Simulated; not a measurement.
# I2Ti4O8, PBE: a self-consistent calculation at fixed positions

Program: an electronic-structure code (development build), plane waves with its own PAW datasets. The cell is a known structure type with other elements put in, then strained and with its atoms displaced. It was generated, and needn't be a real material.

## Input

Lengths are in Å, energies in eV and positions fractional. Keys for the starting density, mixing and convergence are left out.

```yaml
crystal:
  lattice:
    - [0.036099, 4.745365, 4.749663]
    - [4.805422, 0.002607, 4.783156]
    - [4.817801, 4.791237, -0.009772]
  atoms:
    - { symbol: I, position: [0.001996, 0.010882, 0.986882] }
    - { symbol: I, position: [0.230365, 0.260575, 0.253831] }
    - { symbol: Ti, position: [0.634161, 0.61234, 0.627721] }
    - { symbol: Ti, position: [0.125533, 0.644826, 0.616573] }
    - { symbol: Ti, position: [0.63097, 0.617206, 0.140961] }
    - { symbol: Ti, position: [0.643455, 0.134376, 0.602282] }
    - { symbol: O, position: [0.381883, 0.361296, 0.426078] }
    - { symbol: O, position: [0.430218, 0.853114, 0.867868] }
    - { symbol: O, position: [0.398885, 0.378714, 0.849708] }
    - { symbol: O, position: [0.858963, 0.411791, 0.869131] }
    - { symbol: O, position: [0.832222, 0.396995, 0.396261] }
    - { symbol: O, position: [0.855347, 0.858361, 0.856836] }
    - { symbol: O, position: [0.409167, 0.82037, 0.385666] }
    - { symbol: O, position: [0.857239, 0.860831, 0.406299] }
kpoints:
  mp_grid: { grid: [4, 3, 3], shift: [0.0, 0.5, 0.0] }
magnetization:
  spin_polarized: false
scf:
  occupations: { method: fermi_dirac }
  lower_state_search: "off"
hamiltonian:
  pseudopotentials: { kind: paw }
  xc: pbe
basis:
  ecutwfc: 420
```

## Result

- Free energy: -29563.6894 eV per cell, -2111.6921 eV per atom (its zero depends on the PAW datasets)
- Energy extrapolated to zero smearing: -29563.4564 eV per cell
- Valence electrons: 130
- k-points at the start of the run: 19
- Spin: not polarised

Electrons near each atom are the smooth valence density's integral over a sphere (radii in Å: I 1.40, Ti 1.40, O 0.95). The spheres may overlap, only waves up to 11 Å⁻¹ are summed, and the values aren't ionic charges.

| Atom | Electrons |
|---|---|
| I 1 | 14.93 |
| I 2 | 14.98 |
| Ti 3 | 10.66 |
| Ti 4 | 10.56 |
| Ti 5 | 10.63 |
| Ti 6 | 10.67 |
| O 7 | 5.55 |
| O 8 | 5.52 |
| O 9 | 5.53 |
| O 10 | 5.56 |
| O 11 | 5.63 |
| O 12 | 5.56 |
| O 13 | 5.57 |
| O 14 | 5.55 |

Long-wave Fourier components of the smooth valence density, as its integral over the cell times exp(-iG·r), in electrons:

| h k l | d, Å | Re | Im |
|---|---|---|---|
| 0 0 1 | 5.542 | -6.06 | 3.48 |
| 1 1 1 | 5.527 | -5.21 | -2.00 |
| 0 1 0 | 5.523 | -5.10 | 2.10 |
| 1 0 0 | 5.472 | -1.79 | 6.51 |
| 0 1 1 | 4.793 | 0.81 | 1.22 |
| 1 1 0 | 4.771 | 1.05 | -2.12 |
| 1 0 1 | 4.767 | 0.53 | -0.92 |
| 1 1 2 | 3.397 | 23.5 | 2.61 |
| 1 2 1 | 3.390 | 23.0 | -4.99 |
| 0 1 -1 | 3.388 | 22.5 | -1.21 |
| 1 0 -1 | 3.373 | 22.7 | -0.88 |
| 1 -1 0 | 3.363 | 23.7 | 0.73 |
| 2 1 1 | 3.357 | 23.1 | 0.01 |
| 1 2 2 | 2.897 | 19.3 | -18.2 |

This state isn't known to be the ground state.
